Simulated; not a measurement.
# Hg2In4S8, r2SCAN: a self-consistent calculation at fixed positions

Program: an electronic-structure code (development build), plane waves with its own PAW datasets. The cell matches entry 9012324 of the Crystallography Open Database, at 0.999 times its volume per atom.

## Input

Lengths are in Å, energies in eV and positions fractional. Keys for the starting density, mixing and convergence are left out.

```yaml
crystal:
  lattice:
    - [0.0, 5.404061, 5.404061]
    - [5.404061, 0.0, 5.404061]
    - [5.404061, 5.404061, 0.0]
  atoms:
    - { symbol: Hg, position: [0.0, 0.0, 0.0] }
    - { symbol: Hg, position: [0.25, 0.25, 0.25] }
    - { symbol: In, position: [0.625, 0.625, 0.625] }
    - { symbol: In, position: [0.125, 0.625, 0.625] }
    - { symbol: In, position: [0.625, 0.625, 0.125] }
    - { symbol: In, position: [0.625, 0.125, 0.625] }
    - { symbol: S, position: [0.388, 0.388, 0.388] }
    - { symbol: S, position: [0.414, 0.862, 0.862] }
    - { symbol: S, position: [0.388, 0.388, 0.836] }
    - { symbol: S, position: [0.862, 0.414, 0.862] }
    - { symbol: S, position: [0.836, 0.388, 0.388] }
    - { symbol: S, position: [0.862, 0.862, 0.862] }
    - { symbol: S, position: [0.388, 0.836, 0.388] }
    - { symbol: S, position: [0.862, 0.862, 0.414] }
kpoints:
  mp_grid: { grid: [3, 3, 3], shift: [0.0, 0.0, 0.0] }
magnetization:
  spin_polarized: false
scf:
  occupations: { method: fermi_dirac }
  lower_state_search: "off"
hamiltonian:
  pseudopotentials: { kind: paw }
  xc: r2scan
basis:
  ecutwfc: 500
```

## Result

- Free energy: -57358.0580 eV per cell, -4097.0041 eV per atom (its zero depends on the PAW datasets)
- Energy extrapolated to zero smearing: -57358.0573 eV per cell
- Valence electrons: 140
- k-points at the start of the run: 4
- Spin: not polarised

Electrons near each atom are the smooth valence density's integral over a sphere (radii in Å: Hg 1.40, In 1.40, S 1.32). The spheres may overlap, only waves up to 11 Å⁻¹ are summed, and the values aren't ionic charges.

| Atom | Electrons |
|---|---|
| Hg 1 | 18.53 |
| Hg 2 | 18.53 |
| In 3 | 11.48 |
| In 4 | 11.48 |
| In 5 | 11.48 |
| In 6 | 11.48 |
| S 7 | 5.42 |
| S 8 | 5.42 |
| S 9 | 5.42 |
| S 10 | 5.42 |
| S 11 | 5.42 |
| S 12 | 5.42 |
| S 13 | 5.42 |
| S 14 | 5.42 |

Long-wave Fourier components of the smooth valence density, as its integral over the cell times exp(-iG·r), in electrons:

| h k l | d, Å | Re | Im |
|---|---|---|---|
| 0 1 0 | 6.240 | -1.47 | 1.47 |
| 1 0 0 | 6.240 | -1.47 | 1.47 |
| 1 1 1 | 6.240 | -1.47 | -1.47 |
| 0 0 1 | 6.240 | -1.47 | 1.47 |
| 1 2 1 | 3.821 | 30.1 | 0.00 |
| 2 1 1 | 3.821 | 30.1 | 0.00 |
| 0 1 -1 | 3.821 | 30.1 | 0.00 |
| 1 0 -1 | 3.821 | 30.1 | 0.00 |
| 1 1 2 | 3.821 | 30.1 | 0.00 |
| 1 -1 0 | 3.821 | 30.1 | 0.00 |
| 0 2 1 | 3.259 | 23.9 | 23.9 |
| 1 2 2 | 3.259 | 23.9 | -23.9 |
| 2 0 1 | 3.259 | 23.9 | 23.9 |
| 2 1 2 | 3.259 | 23.9 | -23.9 |

This state isn't known to be the ground state.
